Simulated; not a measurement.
# P4Co8, PBE: a self-consistent calculation at fixed positions

Program: an electronic-structure code (development build), plane waves with its own PAW datasets. The cell is strained, with displaced atoms. It was generated, and needn't be a real material.

## Input

Lengths are in Å, energies in eV and positions fractional. Keys for the starting density, mixing and convergence are left out.

```yaml
crystal:
  lattice:
    - [6.433867, 0.088451, 0.120016]
    - [0.075574, 5.732506, -0.123528]
    - [0.063804, -0.07686, 3.611059]
  atoms:
    - { symbol: P, position: [0.137699, 0.23605, 0.245755] }
    - { symbol: P, position: [0.881078, 0.755013, 0.733999] }
    - { symbol: P, position: [0.621464, 0.262744, 0.733442] }
    - { symbol: P, position: [0.368103, 0.738483, 0.251334] }
    - { symbol: Co, position: [0.063967, 0.859397, 0.261412] }
    - { symbol: Co, position: [0.927227, 0.136512, 0.729617] }
    - { symbol: Co, position: [0.567869, 0.630001, 0.742745] }
    - { symbol: Co, position: [0.428791, 0.360402, 0.253581] }
    - { symbol: Co, position: [0.841418, 0.477713, 0.234053] }
    - { symbol: Co, position: [0.168197, 0.528152, 0.732359] }
    - { symbol: Co, position: [0.345642, 0.032268, 0.751775] }
    - { symbol: Co, position: [0.66465, 0.96551, 0.2642] }
kpoints:
  mp_grid: { grid: [3, 3, 5], shift: [0.0, 0.5, 0.0] }
magnetization:
  spin_polarized: false
scf:
  occupations: { method: fermi_dirac }
  lower_state_search: "off"
hamiltonian:
  pseudopotentials: { kind: paw }
  xc: pbe
basis:
  ecutwfc: 420
```

## Result

- Free energy: -44037.5238 eV per cell, -3669.7937 eV per atom (its zero depends on the PAW datasets)
- Energy extrapolated to zero smearing: -44037.2830 eV per cell
- Valence electrons: 156
- k-points at the start of the run: 23
- Spin: not polarised

Electrons near each atom are the smooth valence density's integral over a sphere (radii in Å: P 1.39, Co 1.39). The spheres may overlap, only waves up to 11 Å⁻¹ are summed, and the values aren't ionic charges.

| Atom | Electrons |
|---|---|
| P 1 | 5.45 |
| P 2 | 5.48 |
| P 3 | 5.60 |
| P 4 | 5.46 |
| Co 5 | 17.63 |
| Co 6 | 17.45 |
| Co 7 | 17.54 |
| Co 8 | 17.69 |
| Co 9 | 16.86 |
| Co 10 | 16.96 |
| Co 11 | 16.94 |
| Co 12 | 16.86 |

Long-wave Fourier components of the smooth valence density, as its integral over the cell times exp(-iG·r), in electrons:

| h k l | d, Å | Re | Im |
|---|---|---|---|
| 1 0 0 | 6.429 | -0.63 | 0.05 |
| 0 1 0 | 5.727 | -0.96 | 0.42 |
| 1 1 0 | 4.337 | 3.72 | 2.74 |
| 1 -1 0 | 4.218 | 6.01 | -0.33 |
| 0 0 1 | 3.607 | -5.39 | -0.07 |
| 2 0 0 | 3.214 | 10.6 | 2.75 |
| 1 0 1 | 3.197 | 15.4 | -1.39 |
| 0 1 -1 | 3.114 | -3.55 | -0.13 |
| 1 0 -1 | 3.097 | -17.4 | 2.23 |
| 0 1 1 | 2.994 | -0.30 | -0.74 |
| 0 2 0 | 2.863 | 32.5 | -1.01 |
| 2 1 0 | 2.837 | 31.3 | 1.14 |
| 1 -1 1 | 2.821 | -25.7 | -4.63 |
| 1 1 -1 | 2.784 | -26.3 | -4.99 |

This state isn't known to be the ground state.
